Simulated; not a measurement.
# Ti4Ni4Sr4, r2SCAN: a self-consistent calculation at fixed positions

Program: an electronic-structure code (development build), plane waves with its own PAW datasets. The cell is a known structure type with other elements put in, at an estimated volume. It was generated, and needn't be a real material.

## Input

Lengths are in Å, energies in eV and positions fractional. Keys for the starting density, mixing and convergence are left out.

```yaml
crystal:
  lattice:
    - [7.52431908, 0.0, 0.0]
    - [0.0, 4.52562988, 0.0]
    - [0.0, 0.0, 8.04862942]
  atoms:
    - { symbol: Ti, position: [0.644, 0.25, 0.066] }
    - { symbol: Ti, position: [0.856, 0.75, 0.566] }
    - { symbol: Ti, position: [0.144, 0.25, 0.434] }
    - { symbol: Ti, position: [0.356, 0.75, 0.934] }
    - { symbol: Ni, position: [0.278, 0.25, 0.108] }
    - { symbol: Ni, position: [0.222, 0.75, 0.608] }
    - { symbol: Ni, position: [0.778, 0.25, 0.392] }
    - { symbol: Ni, position: [0.722, 0.75, 0.892] }
    - { symbol: Sr, position: [0.511, 0.25, 0.688] }
    - { symbol: Sr, position: [0.989, 0.75, 0.188] }
    - { symbol: Sr, position: [0.011, 0.25, 0.812] }
    - { symbol: Sr, position: [0.489, 0.75, 0.312] }
kpoints:
  mp_grid: { grid: [3, 4, 3], shift: [0.0, 0.0, 0.5] }
magnetization:
  spin_polarized: false
scf:
  occupations: { method: fermi_dirac }
  lower_state_search: "off"
hamiltonian:
  pseudopotentials: { kind: paw }
  xc: r2scan
basis:
  ecutwfc: 500
```

## Result

- Free energy: -47615.6402 eV per cell, -3967.9700 eV per atom (its zero depends on the PAW datasets)
- Energy extrapolated to zero smearing: -47615.3791 eV per cell
- Valence electrons: 160
- k-points at the start of the run: 12
- Spin: not polarised

Electrons near each atom are the smooth valence density's integral over a sphere (radii in Å: Ti 1.40, Ni 1.38, Sr 1.40). The spheres may overlap, only waves up to 11 Å⁻¹ are summed, and the values aren't ionic charges.

| Atom | Electrons |
|---|---|
| Ti 1 | 10.63 |
| Ti 2 | 10.63 |
| Ti 3 | 10.63 |
| Ti 4 | 10.63 |
| Ni 5 | 17.48 |
| Ni 6 | 17.48 |
| Ni 7 | 17.48 |
| Ni 8 | 17.48 |
| Sr 9 | 8.14 |
| Sr 10 | 8.14 |
| Sr 11 | 8.14 |
| Sr 12 | 8.14 |

Long-wave Fourier components of the smooth valence density, as its integral over the cell times exp(-iG·r), in electrons:

| h k l | d, Å | Re | Im |
|---|---|---|---|
| 1 0 1 | 5.497 | -20.4 | 0.00 |
| 1 0 -1 | 5.497 | -20.4 | 0.00 |
| 0 0 2 | 4.024 | 19.1 | 0.00 |
| 0 1 1 | 3.945 | -29.8 | 0.00 |
| 0 1 -1 | 3.945 | 29.8 | 0.00 |
| 2 0 0 | 3.762 | -41.3 | 0.00 |
| 1 0 2 | 3.549 | -36.7 | 0.00 |
| 1 0 -2 | 3.549 | 36.7 | 0.00 |
| 1 1 1 | 3.494 | -22.2 | 0.00 |
| 1 1 -1 | 3.494 | -22.2 | 0.00 |
| 1 -1 1 | 3.494 | 22.2 | 0.00 |
| 1 -1 -1 | 3.494 | 22.2 | 0.00 |
| 2 0 1 | 3.408 | 2.75 | 0.00 |
| 2 0 -1 | 3.408 | -2.75 | 0.00 |

This state isn't known to be the ground state.
